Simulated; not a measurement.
# Dy8Au8, PBE: a self-consistent calculation at fixed positions

Program: an electronic-structure code (development build), plane waves with its own PAW datasets. The cell is strained, with displaced atoms. It was generated, and needn't be a real material.

## Input

Lengths are in Å, energies in eV and positions fractional. Keys for the starting density, mixing and convergence are left out.

```yaml
crystal:
  lattice:
    - [7.131661, 3.53484, 0.016963]
    - [-0.011624, 7.092928, -0.015879]
    - [0.024902, -0.015879, 7.075964]
  atoms:
    - { symbol: Dy, position: [0.230404, 0.131289, 0.27705] }
    - { symbol: Dy, position: [0.219962, 0.135364, 0.742851] }
    - { symbol: Dy, position: [0.241483, 0.61789, 0.244728] }
    - { symbol: Dy, position: [0.234784, 0.621665, 0.763578] }
    - { symbol: Dy, position: [0.756824, 0.377858, 0.228909] }
    - { symbol: Dy, position: [0.729346, 0.388675, 0.723471] }
    - { symbol: Dy, position: [0.774953, 0.833261, 0.234792] }
    - { symbol: Dy, position: [0.730099, 0.863914, 0.735157] }
    - { symbol: Au, position: [0.022103, 0.00753, 0.01079] }
    - { symbol: Au, position: [0.984487, 0.990967, 0.461991] }
    - { symbol: Au, position: [0.050976, 0.491319, 0.007816] }
    - { symbol: Au, position: [0.013224, 0.460052, 0.512586] }
    - { symbol: Au, position: [0.503749, 0.265948, 0.994047] }
    - { symbol: Au, position: [0.48736, 0.267461, 0.522593] }
    - { symbol: Au, position: [0.479208, 0.738894, 0.013931] }
    - { symbol: Au, position: [0.512092, 0.715473, 0.508478] }
kpoints:
  mp_grid: { grid: [3, 3, 3], shift: [0.5, 0.0, 0.5] }
magnetization:
  spin_polarized: false
scf:
  occupations: { method: fermi_dirac }
  lower_state_search: "off"
hamiltonian:
  pseudopotentials: { kind: paw }
  xc: pbe
basis:
  ecutwfc: 420
```

## Result

- Free energy: -190020.8919 eV per cell, -11876.3057 eV per atom (its zero depends on the PAW datasets)
- Energy extrapolated to zero smearing: -190017.8447 eV per cell
- Valence electrons: 312
- k-points at the start of the run: 14
- Spin: not polarised

Electrons near each atom are the smooth valence density's integral over a sphere (radii in Å: Dy 1.40, Au 1.40). The spheres may overlap, only waves up to 11 Å⁻¹ are summed, and the values aren't ionic charges.

| Atom | Electrons |
|---|---|
| Dy 1 | 18.02 |
| Dy 2 | 18.02 |
| Dy 3 | 18.07 |
| Dy 4 | 18.04 |
| Dy 5 | 17.98 |
| Dy 6 | 18.04 |
| Dy 7 | 17.95 |
| Dy 8 | 17.92 |
| Au 9 | 17.93 |
| Au 10 | 17.94 |
| Au 11 | 18.05 |
| Au 12 | 18.03 |
| Au 13 | 17.88 |
| Au 14 | 17.91 |
| Au 15 | 17.92 |
| Au 16 | 17.97 |

Long-wave Fourier components of the smooth valence density, as its integral over the cell times exp(-iG·r), in electrons:

| h k l | d, Å | Re | Im |
|---|---|---|---|
| 1 0 0 | 7.137 | 6.38 | -9.53 |
| 0 0 1 | 7.076 | -1.69 | -2.15 |
| 0 1 0 | 6.360 | -15.9 | -2.37 |
| 1 1 0 | 6.344 | 4.98 | -2.67 |
| 1 0 1 | 5.043 | 0.18 | -20.3 |
| 1 0 -1 | 5.008 | 0.03 | 4.28 |
| 0 1 -1 | 4.747 | -5.99 | 9.42 |
| 1 1 -1 | 4.726 | 8.03 | 11.0 |
| 1 1 1 | 4.721 | 3.73 | 1.44 |
| 0 1 1 | 4.713 | 3.74 | 2.33 |
| 1 -1 0 | 3.957 | 16.8 | 6.37 |
| 2 1 0 | 3.946 | -4.49 | 1.38 |
| 2 0 0 | 3.569 | -6.88 | -22.9 |
| 1 2 0 | 3.546 | -8.03 | -6.71 |

This state isn't known to be the ground state.
